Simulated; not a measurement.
# Mn2S4K4, a composed functional: a self-consistent calculation at fixed positions

Program: an electronic-structure code (development build), plane waves with its own PAW datasets. The cell is a slab in vacuum. It was generated, and needn't be a real material.

## Input

Lengths are in Å, energies in eV and positions fractional. Keys for the starting density, mixing and convergence are left out.

```yaml
crystal:
  lattice:
    - [6.267215, 0.0, 0.0]
    - [-0.357749, 6.970443, 0.0]
    - [0.0, 0.0, 21.91397929]
  atoms:
    - { symbol: Mn, position: [0.217747, 0.073692, 0.38953667], spin: 4.5 }
    - { symbol: Mn, position: [0.730794, 0.089123, 0.38788026], spin: -4.5 }
    - { symbol: S, position: [0.469933, 0.763782, 0.59908589] }
    - { symbol: S, position: [0.947046, 0.93313, 0.43447373] }
    - { symbol: S, position: [0.435393, 0.202132, 0.43827298] }
    - { symbol: S, position: [0.931796, 0.34952, 0.61211974] }
    - { symbol: K, position: [0.954785, 0.402418, 0.4647053] }
    - { symbol: K, position: [0.450053, 0.179332, 0.58342699] }
    - { symbol: K, position: [0.960345, 0.907249, 0.57248691] }
    - { symbol: K, position: [0.405515, 0.722689, 0.46241865] }
kpoints:
  mp_grid: { grid: [3, 3, 1], shift: [0.0, 0.0, 0.0] }
magnetization:
  spin_polarized: true
scf:
  occupations: { method: fermi_dirac }
hamiltonian:
  pseudopotentials: { kind: paw }
  xc: { exchange: b88, correlation: none }
efield:
  axis: 3
  dipole_correction: true
basis:
  ecutwfc: 420
```

## Result

- Free energy: -17394.3835 eV per cell, -1739.4383 eV per atom (its zero depends on the PAW datasets)
- Energy extrapolated to zero smearing: -17394.2583 eV per cell
- Valence electrons: 90
- k-points at the start of the run: 5
- Spin: collinear
- Total spin moment of the cell: about -2.0 μB

Electrons near each atom are the smooth valence density's integral over a sphere (radii in Å: Mn 1.40, S 1.32, K 1.40). The spheres may overlap, only waves up to 11 Å⁻¹ are summed, and the values aren't ionic charges. The spin moments are the program's own, from other spheres that don't overlap.

| Atom | Electrons | Spin moment, μB |
|---|---|---|
| Mn 1 | 14.84 | 2.89 |
| Mn 2 | 14.38 | -3.37 |
| S 3 | 5.06 | -0.52 |
| S 4 | 5.66 | -0.01 |
| S 5 | 5.76 | 0.00 |
| S 6 | 4.99 | -0.70 |
| K 7 | 7.84 | 0.00 |
| K 8 | 7.83 | -0.01 |
| K 9 | 7.83 | -0.01 |
| K 10 | 7.85 | 0.00 |

Long-wave Fourier components of the smooth valence density, as its integral over the cell times exp(-iG·r), in electrons:

| h k l | d, Å | Re | Im |
|---|---|---|---|
| 0 0 1 | 21.914 | -75.8 | -12.0 |
| 0 0 2 | 10.957 | 40.0 | 18.9 |
| 0 0 3 | 7.305 | 0.84 | -18.4 |
| 0 1 0 | 6.970 | 29.8 | -14.9 |
| 0 1 1 | 6.643 | -30.8 | -2.51 |
| 0 1 -1 | 6.643 | -15.6 | 24.5 |
| 1 0 0 | 6.259 | 1.94 | -1.58 |
| 1 0 1 | 6.018 | -2.59 | 0.53 |
| 1 0 -1 | 6.018 | -0.74 | 3.10 |
| 0 1 2 | 5.881 | 18.2 | 17.6 |
| 0 1 -2 | 5.881 | -4.79 | -20.6 |
| 0 0 4 | 5.479 | -30.1 | 12.0 |
| 1 0 2 | 5.435 | 2.69 | -0.10 |
| 1 0 -2 | 5.435 | -0.53 | -4.43 |

This state isn't known to be the ground state.
